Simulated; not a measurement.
# Cu2Cr2S4, r2SCAN +U: a self-consistent calculation at fixed positions

Program: an electronic-structure code (development build), plane waves with its own PAW datasets. The cell matches entry 9012113 of the Crystallography Open Database, at 1.006 times its volume per atom.

## Input

Lengths are in Å, energies in eV and positions fractional. Keys for the starting density, mixing and convergence are left out.

```yaml
crystal:
  lattice:
    - [3.48790444, 2.01375083, 12.48866569]
    - [-1.74395222, 1.00687541, 6.24433284]
    - [0.0, -2.01374081, 6.24433284]
  atoms:
    - { symbol: Cu, position: [0.07405, 0.1481, 0.1481] }
    - { symbol: Cu, position: [0.57405, 0.1481, 0.1481] }
    - { symbol: Cr, position: [0.0, 0.0, 0.0] }
    - { symbol: Cr, position: [0.5, 0.0, 0.0] }
    - { symbol: S, position: [0.13285, 0.2657, 0.2657] }
    - { symbol: S, position: [0.63285, 0.2657, 0.2657] }
    - { symbol: S, position: [0.37125, 0.7425, 0.7425] }
    - { symbol: S, position: [0.87125, 0.7425, 0.7425] }
kpoints:
  mp_grid: { grid: [3, 6, 6], shift: [0.5, 0.0, 0.0] }
magnetization:
  spin_polarized: true
scf:
  occupations: { method: fermi_dirac }
hamiltonian:
  pseudopotentials: { kind: paw }
  xc: r2scan
  hubbard:
    projectors: all-electron-ortho-atomic
    sites:
      - { species: Cr, l: d, u_eff: 5.74 }
      - { species: Cu, l: d, u_eff: 4.35 }
basis:
  ecutwfc: 500
```

## Result

- Free energy: -23650.3131 eV per cell, -2956.2891 eV per atom (its zero depends on the PAW datasets)
- Energy extrapolated to zero smearing: -23650.3090 eV per cell
- Valence electrons: 90
- k-points at the start of the run: 34
- Spin: collinear
- Total spin moment of the cell: about 6.0 μB

Electrons near each atom are the smooth valence density's integral over a sphere (radii in Å: Cu 1.40, Cr 1.40, S 1.32). The spheres may overlap, only waves up to 11 Å⁻¹ are summed, and the values aren't ionic charges. The spin moments are the program's own, from other spheres that don't overlap.

| Atom | Electrons | Spin moment, μB |
|---|---|---|
| Cu 1 | 18.63 | -0.06 |
| Cu 2 | 18.63 | -0.06 |
| Cr 3 | 13.36 | 3.18 |
| Cr 4 | 13.36 | 3.18 |
| S 5 | 5.56 | -0.24 |
| S 6 | 5.56 | -0.24 |
| S 7 | 5.57 | -0.18 |
| S 8 | 5.57 | -0.18 |

Long-wave Fourier components of the smooth valence density, as its integral over the cell times exp(-iG·r), in electrons:

| h k l | d, Å | Re | Im |
|---|---|---|---|
| 2 1 1 | 6.244 | -4.04 | -12.4 |
| 4 2 2 | 3.122 | 31.8 | 20.7 |
| 0 0 1 | 2.982 | 35.2 | -23.3 |
| 0 1 0 | 2.982 | 35.2 | -23.3 |
| 2 0 0 | 2.982 | 35.2 | -23.3 |
| 2 0 1 | 2.875 | 0.24 | -27.0 |
| 2 1 0 | 2.875 | 0.24 | -27.0 |
| 0 1 1 | 2.875 | 0.24 | -27.0 |
| 2 2 1 | 2.538 | 1.14 | 14.0 |
| 2 1 2 | 2.538 | 1.14 | 14.0 |
| 4 1 1 | 2.538 | 1.14 | 14.0 |
| 4 2 1 | 2.352 | 11.8 | 26.0 |
| 4 1 2 | 2.352 | 11.8 | 26.0 |
| 2 2 2 | 2.352 | 11.8 | 26.0 |

This state isn't known to be the ground state.
